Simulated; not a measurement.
# SmRh3, r2SCAN: a self-consistent calculation at fixed positions

Program: an electronic-structure code (development build), plane waves with its own PAW datasets. The cell is a known structure type with other elements put in, at an estimated volume. It was generated, and needn't be a real material.

## Input

Lengths are in Å, energies in eV and positions fractional. Keys for the starting density, mixing and convergence are left out.

```yaml
crystal:
  lattice:
    - [4.18939367, 0.0, 0.0]
    - [0.0, 4.18939367, 0.0]
    - [0.0, 0.0, 4.18939367]
  atoms:
    - { symbol: Sm, position: [0.0, 0.0, 0.0] }
    - { symbol: Rh, position: [0.0, 0.5, 0.5] }
    - { symbol: Rh, position: [0.5, 0.0, 0.5] }
    - { symbol: Rh, position: [0.5, 0.5, 0.0] }
kpoints:
  mp_grid: { grid: [4, 4, 4], shift: [0.0, 0.0, 0.0] }
magnetization:
  spin_polarized: true
scf:
  occupations: { method: methfessel_paxton, width: 0.0234 }
hamiltonian:
  pseudopotentials: { kind: paw }
  xc: r2scan
basis:
  ecutwfc: 500
```

## Result

- Free energy: -27504.8351 eV per cell, -6876.2088 eV per atom (its zero depends on the PAW datasets)
- Energy extrapolated to zero smearing: -27504.8351 eV per cell
- Valence electrons: 67
- k-points at the start of the run: 36 (the crystal's symmetry wasn't imposed)
- Spin: collinear
- Total spin moment of the cell: about 4.7 μB

Electrons near each atom are the smooth valence density's integral over a sphere (radii in Å: Sm 1.40, Rh 1.40). The spheres may overlap, only waves up to 11 Å⁻¹ are summed, and the values aren't ionic charges. The spin moments are the program's own, from other spheres that don't overlap.

| Atom | Electrons | Spin moment, μB |
|---|---|---|
| Sm 1 | 13.84 | 5.23 |
| Rh 2 | 16.11 | -0.23 |
| Rh 3 | 16.11 | -0.23 |
| Rh 4 | 16.11 | -0.23 |

Long-wave Fourier components of the smooth valence density, as the integral over the cell of the density times exp(-iG·r), in electrons:

| h k l | d, Å | Re | Im |
|---|---|---|---|
| 0 0 1 | 4.189 | -2.03 | 0.00 |
| 0 1 0 | 4.189 | -2.03 | 0.00 |
| 1 0 0 | 4.189 | -2.04 | 0.00 |
| 0 1 1 | 2.962 | -2.06 | 0.00 |
| 0 1 -1 | 2.962 | -2.06 | 0.00 |
| 1 0 1 | 2.962 | -2.06 | 0.00 |
| 1 0 -1 | 2.962 | -2.06 | 0.00 |
| 1 1 0 | 2.962 | -2.06 | 0.00 |
| 1 -1 0 | 2.962 | -2.06 | 0.00 |
| 1 1 1 | 2.419 | 32.6 | 0.00 |
| 1 1 -1 | 2.419 | 32.6 | 0.00 |
| 1 -1 1 | 2.419 | 32.6 | 0.00 |
| 1 -1 -1 | 2.419 | 32.6 | 0.00 |
| 0 0 2 | 2.095 | 26.9 | 0.00 |

This state isn't known to be the ground state. An open f shell has many self-consistent states, and a run often ends in a higher one.
